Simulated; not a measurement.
# GaCl5, r2SCAN: a self-consistent calculation at fixed positions

Program: an electronic-structure code (development build), plane waves with its own PAW datasets. The system is an isolated atom, molecule or cluster in a periodic box.

## Input

Lengths are in Å, energies in eV and positions fractional. Keys for the starting density, mixing and convergence are left out.

```yaml
crystal:
  lattice:
    - [11.475661, 0.0, 0.0]
    - [0.0, 11.651521, 0.0]
    - [0.0, 0.0, 11.999819]
  atoms:
    - { symbol: Ga, position: [0.476885066, 0.537881927, 0.498249664] }
    - { symbol: Cl, position: [0.651687791, 0.591609866, 0.478542517] }
    - { symbol: Cl, position: [0.434086456, 0.343055021, 0.48810445] }
    - { symbol: Cl, position: [0.348312209, 0.656944979, 0.536954696] }
    - { symbol: Cl, position: [0.448153015, 0.564204973, 0.33309774] }
    - { symbol: Cl, position: [0.501373339, 0.501467993, 0.66690226] }
kpoints:
  mp_grid: { grid: [1, 1, 1], shift: [0.0, 0.0, 0.0] }
magnetization:
  spin_polarized: false
scf:
  occupations: { method: gaussian, width: 0.0667 }
  lower_state_search: "off"
hamiltonian:
  pseudopotentials: { kind: paw }
  xc: r2scan
basis:
  ecutwfc: 500
```

## Result

- Free energy: -9209.4194 eV per cell, -1534.9032 eV per atom (its zero depends on the PAW datasets)
- Energy extrapolated to zero smearing: -9209.3823 eV per cell
- Valence electrons: 48
- k-points at the start of the run: 1
- Spin: not polarised

Electrons near each atom are the smooth valence density's integral over a sphere (radii in Å: Ga 1.40, Cl 1.28). The spheres may overlap, only waves up to 11 Å⁻¹ are summed, and the values aren't ionic charges.

| Atom | Electrons |
|---|---|
| Ga 1 | 13.26 |
| Cl 2 | 6.20 |
| Cl 3 | 6.08 |
| Cl 4 | 6.23 |
| Cl 5 | 6.25 |
| Cl 6 | 6.19 |

Long-wave Fourier components of the smooth valence density, as its integral over the cell times exp(-iG·r), in electrons:

| h k l | d, Å | Re | Im |
|---|---|---|---|
| 0 0 1 | 12.000 | -39.1 | 0.00 |
| 0 1 0 | 11.652 | -37.9 | 9.24 |
| 1 0 0 | 11.476 | -39.2 | -6.56 |
| 0 1 1 | 8.359 | 31.1 | -7.58 |
| 0 1 -1 | 8.359 | 29.1 | -7.31 |
| 1 0 1 | 8.294 | 31.1 | 5.14 |
| 1 0 -1 | 8.294 | 31.4 | 5.26 |
| 1 1 0 | 8.176 | 32.4 | -2.02 |
| 1 -1 0 | 8.176 | 31.2 | 8.89 |
| 1 1 1 | 6.757 | -25.6 | 2.78 |
| 1 1 -1 | 6.757 | -24.3 | 0.46 |
| 1 -1 1 | 6.757 | -23.1 | -6.87 |
| 1 -1 -1 | 6.757 | -26.4 | -6.00 |
| 0 0 2 | 6.000 | 22.3 | 0.07 |

This state isn't known to be the ground state.
